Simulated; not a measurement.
# Se8Sb2Cu6, PBE: a self-consistent calculation at fixed positions

Program: an electronic-structure code (development build), plane waves with its own PAW datasets. The cell is a known structure type with other elements put in, then strained and with its atoms displaced. It was generated, and needn't be a real material.

## Input

Lengths are in Å, energies in eV and positions fractional. Keys for the starting density, mixing and convergence are left out.

```yaml
crystal:
  lattice:
    - [7.433224, -0.11241, -0.097055]
    - [-0.097359, 6.868504, -0.23802]
    - [-0.080536, -0.228043, 6.78232]
  atoms:
    - { symbol: Se, position: [0.503602, 0.682559, 0.642123] }
    - { symbol: Se, position: [0.002338, 0.304824, 0.135971] }
    - { symbol: Sb, position: [0.505852, 0.686392, 0.987921] }
    - { symbol: Sb, position: [0.002547, 0.326175, 0.498449] }
    - { symbol: Se, position: [0.516929, 0.353714, 0.114674] }
    - { symbol: Se, position: [0.992328, 0.634142, 0.61277] }
    - { symbol: Cu, position: [0.271748, 0.171743, 0.009461] }
    - { symbol: Cu, position: [0.237042, 0.801236, 0.492856] }
    - { symbol: Cu, position: [0.737183, 0.18885, 0.979413] }
    - { symbol: Cu, position: [0.752727, 0.833168, 0.482751] }
    - { symbol: Se, position: [0.236713, 0.156623, 0.61432] }
    - { symbol: Se, position: [0.258203, 0.852768, 0.103389] }
    - { symbol: Se, position: [0.740385, 0.138316, 0.616731] }
    - { symbol: Se, position: [0.722633, 0.839273, 0.11146] }
    - { symbol: Cu, position: [0.503386, 0.358372, 0.506999] }
    - { symbol: Cu, position: [0.995559, 0.662572, 0.035349] }
kpoints:
  mp_grid: { grid: [3, 3, 3], shift: [0.0, 0.0, 0.5] }
magnetization:
  spin_polarized: false
scf:
  occupations: { method: fermi_dirac }
  lower_state_search: "off"
hamiltonian:
  pseudopotentials: { kind: paw }
  xc: pbe
basis:
  ecutwfc: 420
```

## Result

- Free energy: -96468.5365 eV per cell, -6029.2835 eV per atom (its zero depends on the PAW datasets)
- Energy extrapolated to zero smearing: -96468.5300 eV per cell
- Valence electrons: 272
- k-points at the start of the run: 14
- Spin: not polarised

Electrons near each atom are the smooth valence density's integral over a sphere (radii in Å: Se 1.40, Sb 1.40, Cu 1.40). The spheres may overlap, only waves up to 11 Å⁻¹ are summed, and the values aren't ionic charges.

| Atom | Electrons |
|---|---|
| Se 1 | 15.33 |
| Se 2 | 15.23 |
| Sb 3 | 13.91 |
| Sb 4 | 13.62 |
| Se 5 | 15.32 |
| Se 6 | 15.38 |
| Cu 7 | 18.72 |
| Cu 8 | 18.54 |
| Cu 9 | 18.77 |
| Cu 10 | 18.69 |
| Se 11 | 15.27 |
| Se 12 | 15.30 |
| Se 13 | 15.25 |
| Se 14 | 15.69 |
| Cu 15 | 18.48 |
| Cu 16 | 18.44 |

Long-wave Fourier components of the smooth valence density, as its integral over the cell times exp(-iG·r), in electrons:

| h k l | d, Å | Re | Im |
|---|---|---|---|
| 1 0 0 | 7.429 | -5.04 | 3.54 |
| 0 1 0 | 6.854 | 2.53 | 1.42 |
| 0 0 1 | 6.769 | 0.76 | -2.41 |
| 1 -1 0 | 5.116 | -1.73 | -4.17 |
| 1 0 -1 | 5.071 | 0.58 | 7.19 |
| 0 1 -1 | 4.991 | 2.84 | -11.3 |
| 1 1 0 | 4.963 | -1.14 | 3.89 |
| 1 0 1 | 4.939 | -2.63 | -6.03 |
| 0 1 1 | 4.659 | 5.98 | -10.9 |
| 1 -1 1 | 4.148 | -11.4 | -9.53 |
| 1 1 -1 | 4.137 | -6.52 | -9.78 |
| 1 -1 -1 | 4.018 | -2.76 | -4.79 |
| 1 1 1 | 3.879 | -5.88 | -2.86 |
| 2 0 0 | 3.715 | -9.68 | -9.90 |

This state isn't known to be the ground state.
